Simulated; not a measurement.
# O4N8, r2SCAN: a self-consistent calculation at fixed positions

Program: an electronic-structure code (development build), plane waves with its own PAW datasets. The cell is strained, with displaced atoms. It was generated, and needn't be a real material.

## Input

Lengths are in Å, energies in eV and positions fractional. Keys for the starting density, mixing and convergence are left out.

```yaml
crystal:
  lattice:
    - [5.66993, 0.019756, -0.039037]
    - [0.019756, 5.76086, 0.189711]
    - [-0.039037, 0.189711, 5.705452]
  atoms:
    - { symbol: O, position: [0.99471, 0.998356, 0.996866] }
    - { symbol: O, position: [0.502099, 0.004782, 0.497739] }
    - { symbol: O, position: [0.503673, 0.50071, 0.001006] }
    - { symbol: O, position: [0.00067, 0.500225, 0.500624] }
    - { symbol: "N", position: [0.116031, 0.12063, 0.120076] }
    - { symbol: "N", position: [0.389221, 0.883885, 0.61261] }
    - { symbol: "N", position: [0.620354, 0.384277, 0.882588] }
    - { symbol: "N", position: [0.881095, 0.616809, 0.3874] }
    - { symbol: "N", position: [0.883834, 0.884748, 0.880421] }
    - { symbol: "N", position: [0.616368, 0.109842, 0.379424] }
    - { symbol: "N", position: [0.381783, 0.619367, 0.11419] }
    - { symbol: "N", position: [0.11624, 0.380362, 0.612612] }
kpoints:
  mp_grid: { grid: [3, 3, 3], shift: [0.5, 0.5, 0.0] }
magnetization:
  spin_polarized: false
scf:
  occupations: { method: fermi_dirac }
  lower_state_search: "off"
hamiltonian:
  pseudopotentials: { kind: paw }
  xc: r2scan
basis:
  ecutwfc: 500
```

## Result

- Free energy: -5321.2896 eV per cell, -443.4408 eV per atom (its zero depends on the PAW datasets)
- Energy extrapolated to zero smearing: -5321.2896 eV per cell
- Valence electrons: 64
- k-points at the start of the run: 14
- Spin: not polarised

Electrons near each atom are the smooth valence density's integral over a sphere (radii in Å: O 0.95, N 1.02). The spheres may overlap, only waves up to 11 Å⁻¹ are summed, and the values aren't ionic charges.

| Atom | Electrons |
|---|---|
| O 1 | 6.49 |
| O 2 | 6.88 |
| O 3 | 6.48 |
| O 4 | 6.87 |
| N 5 | 5.23 |
| N 6 | 5.73 |
| N 7 | 5.42 |
| N 8 | 5.79 |
| N 9 | 5.59 |
| N 10 | 5.89 |
| N 11 | 5.39 |
| N 12 | 5.81 |

Long-wave Fourier components of the smooth valence density, as the integral over the cell of the density times exp(-iG·r), in electrons:

| h k l | d, Å | Re | Im |
|---|---|---|---|
| 0 1 0 | 5.751 | 0.18 | -0.04 |
| 0 0 1 | 5.696 | -0.23 | -0.11 |
| 1 0 0 | 5.669 | -0.03 | 0.53 |
| 0 1 1 | 4.188 | -0.23 | -0.10 |
| 1 1 0 | 4.053 | -0.35 | -0.06 |
| 1 0 -1 | 4.047 | 0.11 | -0.04 |
| 1 -1 0 | 4.022 | -0.01 | 0.39 |
| 1 0 1 | 3.990 | -0.16 | 0.41 |
| 0 1 -1 | 3.919 | -0.06 | 0.20 |
| 1 -1 -1 | 3.376 | 28.3 | -0.23 |
| 1 1 1 | 3.361 | 29.0 | 0.17 |
| 1 1 -1 | 3.247 | 28.4 | -0.24 |
| 1 -1 1 | 3.202 | 27.6 | 0.28 |
| 0 2 0 | 2.876 | 18.1 | -0.18 |

This state isn't known to be the ground state.
